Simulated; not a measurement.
# SrGaHSi, a composed functional: a self-consistent calculation at fixed positions

Program: an electronic-structure code (development build), plane waves with its own PAW datasets. The cell is strained, with displaced atoms. It was generated, and needn't be a real material.

## Input

Lengths are in Å, energies in eV and positions fractional. Keys for the starting density, mixing and convergence are left out.

```yaml
crystal:
  lattice:
    - [2.038417, 3.539396, 0.028434]
    - [-2.071744, 3.558637, 0.047711]
    - [-0.023025, 0.052511, 4.905637]
  atoms:
    - { symbol: Sr, position: [0.005913, 0.98722, 0.998359] }
    - { symbol: Ga, position: [0.663378, 0.654649, 0.538842] }
    - { symbol: H, position: [0.66995, 0.658269, 0.904175] }
    - { symbol: Si, position: [0.332646, 0.328929, 0.444522] }
kpoints:
  mp_grid: { grid: [5, 5, 4], shift: [0.0, 0.5, 0.5] }
magnetization:
  spin_polarized: false
scf:
  occupations: { method: fermi_dirac }
  lower_state_search: "off"
hamiltonian:
  pseudopotentials: { kind: paw }
  xc:
    exchange: { pbe: { weight: 1.0, kappa: 0.565, mu: 0.107 } }
    correlation: { pbe: { weight: 1.0, beta: 0.0813 } }
basis:
  ecutwfc: 420
```

## Result

- Free energy: -7825.4166 eV per cell, -1956.3541 eV per atom (its zero depends on the PAW datasets)
- Energy extrapolated to zero smearing: -7825.4155 eV per cell
- Valence electrons: 28
- k-points at the start of the run: 50
- Spin: not polarised

Electrons near each atom are the smooth valence density's integral over a sphere (radii in Å: Sr 1.40, Ga 1.40, H 0.66, Si 1.40). The spheres may overlap, only waves up to 11 Å⁻¹ are summed, and the values aren't ionic charges.

| Atom | Electrons |
|---|---|
| Sr 1 | 8.10 |
| Ga 2 | 12.31 |
| H 3 | 0.65 |
| Si 4 | 3.37 |

Long-wave Fourier components of the smooth valence density, as its integral over the cell times exp(-iG·r), in electrons:

| h k l | d, Å | Re | Im |
|---|---|---|---|
| 0 0 1 | 4.905 | -5.30 | 2.37 |
| 0 1 0 | 3.571 | -1.29 | 7.79 |
| 1 1 0 | 3.548 | 0.16 | -8.01 |
| 1 0 0 | 3.542 | -0.82 | 7.47 |
| 0 1 1 | 2.913 | 7.02 | -6.72 |
| 1 1 1 | 2.905 | 10.8 | 5.95 |
| 1 0 1 | 2.875 | 6.52 | -7.34 |
| 1 0 -1 | 2.868 | 11.4 | -5.19 |
| 0 1 -1 | 2.861 | 11.6 | -4.31 |
| 1 1 -1 | 2.846 | 5.48 | 7.60 |
| 0 0 2 | 2.452 | 11.1 | -2.87 |
| 1 2 0 | 2.058 | 9.88 | 1.55 |
| 1 -1 0 | 2.055 | 9.96 | -0.70 |
| 2 1 0 | 2.042 | 9.82 | 0.84 |

This state isn't known to be the ground state.
